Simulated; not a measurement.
# Mo2Te4Al2Li2Si2, a composed functional: a self-consistent calculation at fixed positions

Program: an electronic-structure code (development build), plane waves with its own PAW datasets. The cell is a stack of two films. It was generated, and needn't be a real material.

## Input

Lengths are in Å, energies in eV and positions fractional. Keys for the starting density, mixing and convergence are left out.

```yaml
crystal:
  lattice:
    - [3.766709, -0.001474, 0.010882]
    - [1.884631, -3.461448, 0.073957]
    - [0.058221, -0.423302, 20.715777]
  atoms:
    - { symbol: Mo, position: [0.881772, 0.516981, 0.139215] }
    - { symbol: Mo, position: [0.214727, 0.85051, 0.421986] }
    - { symbol: Te, position: [0.899846, 0.503624, 0.350421] }
    - { symbol: Te, position: [0.224682, 0.849656, 0.067599] }
    - { symbol: Te, position: [0.877508, 0.526985, 0.498426] }
    - { symbol: Te, position: [0.22325, 0.843248, 0.213636] }
    - { symbol: Al, position: [0.387256, 0.816408, 0.703272] }
    - { symbol: Al, position: [0.714353, 0.1407, 0.900707] }
    - { symbol: Li, position: [0.722686, 0.16145, 0.606] }
    - { symbol: Li, position: [0.04531, 0.491508, 0.803732] }
    - { symbol: Si, position: [0.713017, 0.155741, 0.753663] }
    - { symbol: Si, position: [0.055565, 0.476866, 0.948783] }
kpoints:
  mp_grid: { grid: [5, 5, 1], shift: [0.0, 0.5, 0.0] }
magnetization:
  spin_polarized: false
scf:
  occupations: { method: fermi_dirac, width: 0.0247 }
  lower_state_search: "off"
hamiltonian:
  pseudopotentials: { kind: paw }
  xc: { exchange: { rpw86: 0.68, rpbe: 0.32 }, correlation: pbe }
basis:
  ecutwfc: 420
```

## Result

- Free energy: -40834.5617 eV per cell, -3402.8801 eV per atom (its zero depends on the PAW datasets)
- Energy extrapolated to zero smearing: -40834.5476 eV per cell
- Valence electrons: 112
- k-points at the start of the run: 13
- Spin: not polarised

Electrons near each atom are the smooth valence density's integral over a sphere (radii in Å: Mo 1.40, Te 1.40, Al 1.40, Li 1.40, Si 1.40). The spheres may overlap, only waves up to 11 Å⁻¹ are summed, and the values aren't ionic charges.

| Atom | Electrons |
|---|---|
| Mo 1 | 12.75 |
| Mo 2 | 12.73 |
| Te 3 | 14.27 |
| Te 4 | 14.26 |
| Te 5 | 14.26 |
| Te 6 | 14.23 |
| Al 7 | 2.14 |
| Al 8 | 2.13 |
| Li 9 | 2.47 |
| Li 10 | 2.92 |
| Si 11 | 3.42 |
| Si 12 | 3.24 |

Long-wave Fourier components of the smooth valence density, as its integral over the cell times exp(-iG·r), in electrons:

| h k l | d, Å | Re | Im |
|---|---|---|---|
| 0 0 1 | 20.703 | -6.49 | -37.6 |
| 0 0 2 | 10.351 | 8.30 | -2.92 |
| 0 0 3 | 6.901 | -16.0 | -24.8 |
| 0 0 4 | 5.176 | -4.92 | 6.32 |
| 0 0 5 | 4.141 | -0.85 | 3.19 |
| 0 1 0 | 3.459 | -13.3 | 24.3 |
| 0 0 6 | 3.450 | 0.76 | -8.83 |
| 0 1 1 | 3.434 | 29.1 | 6.84 |
| 0 1 -1 | 3.389 | -7.59 | -1.92 |
| 0 1 2 | 3.321 | 0.45 | -3.98 |
| 1 1 0 | 3.309 | 2.36 | -25.9 |
| 1 0 0 | 3.307 | 28.8 | -7.11 |
| 1 1 1 | 3.280 | -8.36 | -0.37 |
| 1 0 -1 | 3.273 | 4.37 | 1.30 |

This state isn't known to be the ground state.
